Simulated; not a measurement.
# K8CaO6, a composed functional: a self-consistent calculation at fixed positions

Program: an electronic-structure code (development build), plane waves with its own PAW datasets. The system is an isolated atom, molecule or cluster in a periodic box.

## Input

Lengths are in Å, energies in eV and positions fractional. Keys for the starting density, mixing and convergence are left out.

```yaml
crystal:
  lattice:
    - [11.568257, 0.0, 0.0]
    - [0.0, 11.568257, 0.0]
    - [0.0, 0.0, 11.568257]
  atoms:
    - { symbol: K, position: [0.679115619, 0.320884381, 0.320884381] }
    - { symbol: K, position: [0.320884381, 0.679115619, 0.320884381] }
    - { symbol: K, position: [0.320884381, 0.320884381, 0.679115619] }
    - { symbol: Ca, position: [0.5, 0.5, 0.5] }
    - { symbol: K, position: [0.320884381, 0.320884381, 0.320884381] }
    - { symbol: K, position: [0.679115619, 0.679115619, 0.679115619] }
    - { symbol: O, position: [0.308704519, 0.5, 0.5] }
    - { symbol: O, position: [0.5, 0.308704519, 0.5] }
    - { symbol: O, position: [0.691295481, 0.5, 0.5] }
    - { symbol: O, position: [0.5, 0.691295481, 0.5] }
    - { symbol: O, position: [0.5, 0.5, 0.308704519] }
    - { symbol: O, position: [0.5, 0.5, 0.691295481] }
    - { symbol: K, position: [0.679115619, 0.679115619, 0.320884381] }
    - { symbol: K, position: [0.679115619, 0.320884381, 0.679115619] }
    - { symbol: K, position: [0.320884381, 0.679115619, 0.679115619] }
kpoints:
  mp_grid: { grid: [1, 1, 1], shift: [0.0, 0.0, 0.0] }
magnetization:
  spin_polarized: false
scf:
  occupations: { method: fermi_dirac }
  lower_state_search: "off"
hamiltonian:
  pseudopotentials: { kind: paw }
  xc: { exchange: r2scan, correlation: pbe }
basis:
  ecutwfc: 500
```

## Result

- Free energy: -17568.2667 eV per cell, -1171.2178 eV per atom (its zero depends on the PAW datasets)
- Energy extrapolated to zero smearing: -17567.8560 eV per cell
- Valence electrons: 118
- k-points at the start of the run: 1
- Spin: not polarised

Electrons near each atom are the smooth valence density's integral over a sphere (radii in Å: K 1.40, Ca 1.40, O 0.95). The spheres may overlap, only waves up to 11 Å⁻¹ are summed, and the values aren't ionic charges.

| Atom | Electrons |
|---|---|
| K 1 | 7.81 |
| K 2 | 7.81 |
| K 3 | 7.81 |
| Ca 4 | 8.96 |
| K 5 | 7.81 |
| K 6 | 7.81 |
| O 7 | 5.48 |
| O 8 | 5.48 |
| O 9 | 5.48 |
| O 10 | 5.48 |
| O 11 | 5.48 |
| O 12 | 5.48 |
| K 13 | 7.81 |
| K 14 | 7.81 |
| K 15 | 7.81 |

Long-wave Fourier components of the smooth valence density, as its integral over the cell times exp(-iG·r), in electrons:

| h k l | d, Å | Re | Im |
|---|---|---|---|
| 0 0 1 | 11.568 | -67.8 | 0.00 |
| 0 1 0 | 11.568 | -67.8 | 0.00 |
| 1 0 0 | 11.568 | -67.8 | 0.00 |
| 0 1 1 | 8.180 | 42.1 | 0.00 |
| 0 1 -1 | 8.180 | 42.1 | 0.00 |
| 1 0 1 | 8.180 | 42.1 | 0.00 |
| 1 0 -1 | 8.180 | 42.1 | 0.00 |
| 1 1 0 | 8.180 | 42.1 | 0.00 |
| 1 -1 0 | 8.180 | 42.1 | 0.00 |
| 1 1 1 | 6.679 | -26.2 | 0.00 |
| 1 1 -1 | 6.679 | -26.2 | 0.00 |
| 1 -1 1 | 6.679 | -26.2 | 0.00 |
| 1 -1 -1 | 6.679 | -26.2 | 0.00 |
| 0 0 2 | 5.784 | -12.9 | 0.00 |

This state isn't known to be the ground state.
